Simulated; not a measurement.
# Ga2O6Pb, PBE: a self-consistent calculation at fixed positions

Program: an electronic-structure code (development build), plane waves with its own PAW datasets. The cell is a known structure type with other elements put in, at an estimated volume. It was generated, and needn't be a real material.

## Input

Lengths are in Å, energies in eV and positions fractional. Keys for the starting density, mixing and convergence are left out.

```yaml
crystal:
  lattice:
    - [2.533735, 4.388555, 0.0]
    - [-2.533735, 4.388555, 0.0]
    - [0.0, 0.0, 5.14112]
  atoms:
    - { symbol: Ga, position: [0.6667, 0.6666, 0.5] }
    - { symbol: O, position: [0.38, 0.62, 0.29] }
    - { symbol: O, position: [0.0, 0.38, 0.29] }
    - { symbol: O, position: [0.62, 0.0, 0.29] }
    - { symbol: O, position: [0.0, 0.62, 0.71] }
    - { symbol: O, position: [0.62, 0.38, 0.71] }
    - { symbol: O, position: [0.38, 0.0, 0.71] }
    - { symbol: Pb, position: [0.0, 0.0, 0.0] }
    - { symbol: Ga, position: [0.3333, 0.3334, 0.5] }
kpoints:
  mp_grid: { grid: [4, 4, 4], shift: [0.0, 0.0, 0.0] }
magnetization:
  spin_polarized: false
scf:
  occupations: { method: fermi_dirac, width: 0.0115 }
  lower_state_search: "off"
hamiltonian:
  pseudopotentials: { kind: paw }
  xc: pbe
basis:
  ecutwfc: 420
```

## Result

- Free energy: -22869.5552 eV per cell, -2541.0617 eV per atom (its zero depends on the PAW datasets)
- Energy extrapolated to zero smearing: -22869.5513 eV per cell
- Valence electrons: 76
- k-points at the start of the run: 24
- Spin: not polarised

Electrons near each atom are the smooth valence density's integral over a sphere (radii in Å: Ga 1.40, O 0.95, Pb 1.40). The spheres may overlap, only waves up to 11 Å⁻¹ are summed, and the values aren't ionic charges.

| Atom | Electrons |
|---|---|
| Ga 1 | 13.47 |
| O 2 | 5.59 |
| O 3 | 5.59 |
| O 4 | 5.59 |
| O 5 | 5.59 |
| O 6 | 5.59 |
| O 7 | 5.59 |
| Pb 8 | 11.64 |
| Ga 9 | 13.47 |

Long-wave Fourier components of the smooth valence density, as its integral over the cell times exp(-iG·r), in electrons:

| h k l | d, Å | Re | Im |
|---|---|---|---|
| 0 0 1 | 5.141 | -19.5 | 0.00 |
| 0 1 0 | 4.389 | -5.49 | 0.00 |
| 1 1 0 | 4.389 | -5.48 | 0.00 |
| 1 0 0 | 4.389 | -5.48 | 0.00 |
| 0 1 1 | 3.338 | 18.6 | 0.00 |
| 0 1 -1 | 3.338 | 18.6 | 0.00 |
| 1 1 1 | 3.338 | 18.6 | 0.00 |
| 1 1 -1 | 3.338 | 18.6 | 0.00 |
| 1 0 1 | 3.338 | 18.6 | 0.00 |
| 1 0 -1 | 3.338 | 18.6 | 0.00 |
| 0 0 2 | 2.571 | 2.09 | 0.00 |
| 1 2 0 | 2.534 | 11.7 | 0.00 |
| 1 -1 0 | 2.534 | 11.7 | 0.00 |
| 2 1 0 | 2.534 | 11.7 | 0.00 |

This state isn't known to be the ground state.
